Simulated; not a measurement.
# AgLaLi2, PBE: a self-consistent calculation at fixed positions

Program: an electronic-structure code (development build), plane waves with its own PAW datasets. The cell is a known structure type with other elements put in, then strained and with its atoms displaced. It was generated, and needn't be a real material.

## Input

Lengths are in Å, energies in eV and positions fractional. Keys for the starting density, mixing and convergence are left out.

```yaml
crystal:
  lattice:
    - [-0.130448, 3.417141, 3.472238]
    - [3.380605, -0.143062, 3.484851]
    - [3.273462, 3.32261, -0.035918]
  atoms:
    - { symbol: Ag, position: [0.818672, 0.70232, 0.712868] }
    - { symbol: La, position: [0.07804, 0.034596, 0.908862] }
    - { symbol: Li, position: [0.541946, 0.456865, 0.470881] }
    - { symbol: Li, position: [0.279821, 0.259757, 0.258858] }
kpoints:
  mp_grid: { grid: [5, 5, 5], shift: [0.5, 0.5, 0.5] }
magnetization:
  spin_polarized: false
scf:
  occupations: { method: fermi_dirac, width: 0.0217 }
  lower_state_search: "off"
hamiltonian:
  pseudopotentials: { kind: paw }
  xc: pbe
basis:
  ecutwfc: 420
```

## Result

- Free energy: -14249.3391 eV per cell, -3562.3348 eV per atom (its zero depends on the PAW datasets)
- Energy extrapolated to zero smearing: -14249.3364 eV per cell
- Valence electrons: 36
- k-points at the start of the run: 63
- Spin: not polarised

Electrons near each atom are the smooth valence density's integral over a sphere (radii in Å: Ag 1.40, La 1.40, Li 1.40). The spheres may overlap, only waves up to 11 Å⁻¹ are summed, and the values aren't ionic charges.

| Atom | Electrons |
|---|---|
| Ag 1 | 18.18 |
| La 2 | 8.33 |
| Li 3 | 2.72 |
| Li 4 | 2.81 |

Long-wave Fourier components of the smooth valence density, as its integral over the cell times exp(-iG·r), in electrons:

| h k l | d, Å | Re | Im |
|---|---|---|---|
| 0 1 0 | 4.077 | -0.84 | 10.4 |
| 1 0 0 | 4.058 | 9.09 | 9.29 |
| 0 0 1 | 3.907 | -0.81 | 15.0 |
| 1 1 1 | 3.853 | 5.65 | -13.8 |
| 1 1 0 | 3.496 | -9.89 | -0.91 |
| 1 0 1 | 3.435 | -8.57 | 3.44 |
| 0 1 1 | 3.386 | -7.43 | -4.18 |
| 1 -1 0 | 2.500 | 13.7 | -8.96 |
| 0 1 -1 | 2.468 | 15.7 | -1.07 |
| 1 0 -1 | 2.442 | 12.6 | -9.71 |
| 2 1 1 | 2.433 | 15.0 | -5.81 |
| 1 2 1 | 2.423 | 15.0 | 3.31 |
| 1 1 2 | 2.332 | 14.6 | 4.35 |
| 1 -1 1 | 2.120 | 4.25 | 7.38 |

This state isn't known to be the ground state.
